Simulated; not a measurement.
# EuAs2Ni2O8, PBE: a self-consistent calculation at fixed positions

Program: an electronic-structure code (development build), plane waves with its own PAW datasets. The cell is a known structure type with other elements put in, then strained and with its atoms displaced. It was generated, and needn't be a real material.

## Input

Lengths are in Å, energies in eV and positions fractional. Keys for the starting density, mixing and convergence are left out.

```yaml
crystal:
  lattice:
    - [4.949368, -0.048896, 0.029988]
    - [-2.517029, 4.242813, -0.026973]
    - [-2.441072, 1.408556, 7.942559]
  atoms:
    - { symbol: Eu, position: [0.995577, 0.988938, 0.994805] }
    - { symbol: As, position: [0.412028, 0.587839, 0.272287] }
    - { symbol: As, position: [0.572157, 0.408775, 0.727739] }
    - { symbol: Ni, position: [0.175896, 0.835891, 0.506672] }
    - { symbol: Ni, position: [0.841957, 0.15206, 0.494672] }
    - { symbol: O, position: [0.346757, 0.638548, 0.056567] }
    - { symbol: O, position: [0.630666, 0.332869, 0.943648] }
    - { symbol: O, position: [0.443371, 0.230963, 0.343028] }
    - { symbol: O, position: [0.773039, 0.873549, 0.344919] }
    - { symbol: O, position: [0.135827, 0.551021, 0.338974] }
    - { symbol: O, position: [0.557673, 0.786487, 0.667609] }
    - { symbol: O, position: [0.213194, 0.107145, 0.662208] }
    - { symbol: O, position: [0.888271, 0.443459, 0.659342] }
kpoints:
  mp_grid: { grid: [4, 4, 3], shift: [0.0, 0.5, 0.5] }
magnetization:
  spin_polarized: false
scf:
  occupations: { method: fermi_dirac }
  lower_state_search: "off"
hamiltonian:
  pseudopotentials: { kind: paw }
  xc: pbe
basis:
  ecutwfc: 420
```

## Result

- Free energy: -34686.1990 eV per cell, -2668.1692 eV per atom (its zero depends on the PAW datasets)
- Energy extrapolated to zero smearing: -34685.6307 eV per cell
- Valence electrons: 131
- k-points at the start of the run: 24
- Spin: not polarised

Electrons near each atom are the smooth valence density's integral over a sphere (radii in Å: Eu 1.40, As 1.40, Ni 1.38, O 0.95). The spheres may overlap, only waves up to 11 Å⁻¹ are summed, and the values aren't ionic charges.

| Atom | Electrons |
|---|---|
| Eu 1 | 14.50 |
| As 2 | 17.30 |
| As 3 | 16.26 |
| Ni 4 | 17.65 |
| Ni 5 | 17.68 |
| O 6 | 5.69 |
| O 7 | 5.69 |
| O 8 | 5.71 |
| O 9 | 5.81 |
| O 10 | 5.99 |
| O 11 | 5.66 |
| O 12 | 5.79 |
| O 13 | 5.73 |

Long-wave Fourier components of the smooth valence density, as its integral over the cell times exp(-iG·r), in electrons:

| h k l | d, Å | Re | Im |
|---|---|---|---|
| 0 0 1 | 7.961 | -30.5 | 0.93 |
| 1 -1 -1 | 4.228 | -3.90 | -2.28 |
| 1 0 0 | 4.172 | -0.09 | -2.44 |
| 0 1 0 | 4.157 | 2.73 | 0.91 |
| 1 -1 0 | 4.068 | 7.16 | 2.10 |
| 0 0 2 | 3.981 | 14.5 | 1.03 |
| 1 0 -1 | 3.979 | 6.85 | 0.62 |
| 0 1 1 | 3.970 | 6.46 | 1.64 |
| 1 -1 -2 | 3.471 | -12.9 | -2.07 |
| 1 0 1 | 3.465 | -19.0 | 1.24 |
| 0 1 -1 | 3.454 | -20.5 | -1.95 |
| 1 -1 1 | 3.219 | 40.5 | -1.65 |
| 1 0 -2 | 3.156 | 40.0 | 1.10 |
| 0 1 2 | 3.153 | 40.9 | 1.08 |

This state isn't known to be the ground state.
